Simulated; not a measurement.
# La2AgO3, r2SCANh: a self-consistent calculation at fixed positions

Program: an electronic-structure code (development build), plane waves with its own PAW datasets. The cell is a known structure type with other elements put in, at an estimated volume. It was generated, and needn't be a real material.

## Input

Lengths are in Å, energies in eV and positions fractional. Keys for the starting density, mixing and convergence are left out.

```yaml
crystal:
  lattice:
    - [0.0, 3.663287, 0.0]
    - [4.103626, 0.0, 0.0]
    - [2.051813, 1.831644, -6.63609]
  atoms:
    - { symbol: La, position: [0.355, 0.355, 0.29] }
    - { symbol: La, position: [0.645, 0.645, 0.71] }
    - { symbol: Ag, position: [0.0, 0.0, 0.0] }
    - { symbol: O, position: [0.0, 0.5, 0.0] }
    - { symbol: O, position: [0.16, 0.16, 0.68] }
    - { symbol: O, position: [0.84, 0.84, 0.32] }
kpoints:
  mp_grid: { grid: [4, 3, 2], shift: [0, 0, 0] }
magnetization:
  spin_polarized: false
scf:
  occupations: { method: fermi_dirac }
hamiltonian:
  pseudopotentials: { kind: paw }
  xc: r2scanh
basis:
  ecutwfc: 500
```

## Result

The hybrid ran on the mesh above. Its free energy and density were then corrected to a 5×5×3 mesh, by adding the change that an r2SCAN run showed between the two meshes.

- Free energy: -21843.5907 eV per cell, -3640.5985 eV per atom (its zero depends on the PAW datasets)
- Valence electrons: 59
- k-points at the start of the run: 14
- Spin: not polarised

Electrons near each atom are the smooth valence density's integral over a sphere (radii in Å: La 1.40, Ag 1.40, O 0.95). The spheres may overlap, only waves up to 11 Å⁻¹ are summed, and the values aren't ionic charges.

| Atom | Electrons |
|---|---|
| La 1 | 8.12 |
| La 2 | 8.12 |
| Ag 3 | 18.56 |
| O 4 | 5.74 |
| O 5 | 5.64 |
| O 6 | 5.64 |

Long-wave Fourier components of the smooth valence density, as its integral over the cell times exp(-iG·r), in electrons:

| h k l | d, Å | Re | Im |
|---|---|---|---|
| 0 0 1 | 6.636 | 13.9 | 0.00 |
| 0 1 0 | 3.921 | 8.16 | 0.00 |
| 0 1 1 | 3.921 | 8.16 | 0.00 |
| 1 0 0 | 3.531 | 18.1 | 0.00 |
| 1 0 1 | 3.531 | 18.1 | 0.00 |
| 0 0 2 | 3.318 | 4.08 | 0.00 |
| 0 1 2 | 3.009 | 6.47 | 0.00 |
| 0 1 -1 | 3.009 | 6.47 | 0.00 |
| 1 0 2 | 2.822 | 14.3 | 0.00 |
| 1 0 -1 | 2.822 | 14.3 | 0.00 |
| 1 1 1 | 2.733 | 22.8 | 0.00 |
| 1 -1 0 | 2.733 | 22.7 | 0.00 |
| 1 1 0 | 2.527 | 2.13 | 0.00 |
| 1 1 2 | 2.527 | 2.12 | 0.00 |

This state isn't known to be the ground state.
